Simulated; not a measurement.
# Mn2Bi2, a composed functional: a self-consistent calculation at fixed positions

Program: an electronic-structure code (development build), plane waves with its own PAW datasets. The cell is a known structure type with other elements put in, then strained and with its atoms displaced. It was generated, and needn't be a real material.

## Input

Lengths are in Å, energies in eV and positions fractional. Keys for the starting density, mixing and convergence are left out.

```yaml
crystal:
  lattice:
    - [2.134598, 3.442535, -0.02601]
    - [-1.971068, 3.348121, 0.032124]
    - [-0.089175, 0.005415, 6.16011]
  atoms:
    - { symbol: Mn, position: [0.010746, 0.996861, 2.1e-05], spin: 4.5 }
    - { symbol: Mn, position: [0.002515, 0.00431, 0.505545], spin: 4.5 }
    - { symbol: Bi, position: [0.329773, 0.319422, 0.248465] }
    - { symbol: Bi, position: [0.652411, 0.693508, 0.741715] }
kpoints:
  mp_grid: { grid: [3, 3, 2], shift: [0, 0, 0] }
magnetization:
  spin_polarized: true
scf:
  occupations: { method: fermi_dirac }
hamiltonian:
  pseudopotentials: { kind: paw }
  xc:
    exchange: pbe
    correlation: pbe
    exx: { coeff: 0.372, omega: 0.246 }
basis:
  ecutwfc: 420
```

## Result

The hybrid ran on the mesh above. Its free energy and density were then corrected to a 5×5×3 mesh, by adding the change that a PBE run showed between the two meshes.

- Free energy: -32600.2748 eV per cell, -8150.0687 eV per atom (its zero depends on the PAW datasets)
- Valence electrons: 60
- k-points at the start of the run: 10
- Spin: collinear
- Total spin moment of the cell: about 8.7 μB

Electrons near each atom are the smooth valence density's integral over a sphere (radii in Å: Mn 1.40, Bi 1.40). The spheres may overlap, only waves up to 11 Å⁻¹ are summed, and the values aren't ionic charges. The spin moments are the program's own, from other spheres that don't overlap.

| Atom | Electrons | Spin moment, μB |
|---|---|---|
| Mn 1 | 14.15 | 4.28 |
| Mn 2 | 14.19 | 4.26 |
| Bi 3 | 13.14 | -0.13 |
| Bi 4 | 13.15 | -0.13 |

Long-wave Fourier components of the smooth valence density, as the integral over the cell of the density times exp(-iG·r), in electrons:

| h k l | d, Å | Re | Im |
|---|---|---|---|
| 0 0 1 | 6.158 | -0.53 | 0.45 |
| 1 0 0 | 3.585 | 12.7 | -1.50 |
| 0 1 0 | 3.439 | 15.2 | 0.21 |
| 1 1 0 | 3.393 | 11.6 | -1.17 |
| 1 0 -1 | 3.131 | 14.3 | -0.56 |
| 0 0 2 | 3.079 | 4.67 | -1.74 |
| 1 0 1 | 3.067 | -13.6 | -1.36 |
| 0 1 1 | 3.035 | -14.7 | 0.99 |
| 1 1 1 | 2.975 | 13.0 | 0.90 |
| 0 1 -1 | 2.970 | 14.6 | -0.92 |
| 1 1 -1 | 2.968 | -12.5 | -0.21 |
| 1 0 -2 | 2.364 | 23.1 | -0.15 |
| 0 1 2 | 2.324 | 22.0 | -0.57 |
| 1 0 2 | 2.309 | 23.3 | -0.60 |

This state isn't known to be the ground state. The atoms' spin moments are those before the correction to the finer mesh.
